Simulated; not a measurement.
# MgCl2, r2SCAN: a self-consistent calculation at fixed positions

Program: an electronic-structure code (development build), plane waves with its own PAW datasets. The cell is disordered. It was generated, and needn't be a real material.

## Input

Lengths are in Å, energies in eV and positions fractional. Keys for the starting density, mixing and convergence are left out.

```yaml
crystal:
  lattice:
    - [4.359084, 0.041342, -0.680264]
    - [-0.870178, 3.891518, -0.023056]
    - [-0.408029, -0.273191, 4.270137]
  atoms:
    - { symbol: Mg, position: [0.315515, 0.330572, 0.611354] }
    - { symbol: Cl, position: [0.342292, 0.810808, 0.135971] }
    - { symbol: Cl, position: [0.859402, 0.109324, 0.982873] }
kpoints:
  mp_grid: { grid: [4, 5, 4], shift: [0.0, 0.5, 0.0] }
magnetization:
  spin_polarized: false
scf:
  occupations: { method: fermi_dirac }
  lower_state_search: "off"
hamiltonian:
  pseudopotentials: { kind: paw }
  xc: r2scan
basis:
  ecutwfc: 500
```

## Result

- Free energy: -4096.3150 eV per cell, -1365.4383 eV per atom (its zero depends on the PAW datasets)
- Energy extrapolated to zero smearing: -4096.3147 eV per cell
- Valence electrons: 24
- k-points at the start of the run: 42
- Spin: not polarised

Electrons near each atom are the smooth valence density's integral over a sphere (radii in Å: Mg 1.40, Cl 1.28). The spheres may overlap, only waves up to 11 Å⁻¹ are summed, and the values aren't ionic charges.

| Atom | Electrons |
|---|---|
| Mg 1 | 8.43 |
| Cl 2 | 6.27 |
| Cl 3 | 6.25 |

Long-wave Fourier components of the smooth valence density, as its integral over the cell times exp(-iG·r), in electrons:

| h k l | d, Å | Re | Im |
|---|---|---|---|
| 1 0 0 | 4.166 | -2.69 | -7.42 |
| 0 0 1 | 4.142 | 2.29 | 1.79 |
| 0 1 0 | 3.882 | 1.64 | -5.32 |
| 1 0 -1 | 3.422 | 2.12 | 5.88 |
| 1 -1 0 | 3.224 | 3.30 | 5.38 |
| 0 1 -1 | 2.991 | -0.67 | 7.34 |
| 1 -1 -1 | 2.703 | -6.72 | -3.68 |
| 0 1 1 | 2.697 | 11.5 | 1.76 |
| 1 0 1 | 2.614 | 4.65 | 4.94 |
| 1 1 0 | 2.567 | 0.19 | 3.53 |
| 1 1 -1 | 2.449 | 11.2 | -1.46 |
| 1 -1 1 | 2.410 | -6.68 | 7.99 |
| 2 0 -1 | 2.095 | 4.20 | 1.34 |
| 1 0 -2 | 2.086 | 7.58 | -2.97 |

This state isn't known to be the ground state.
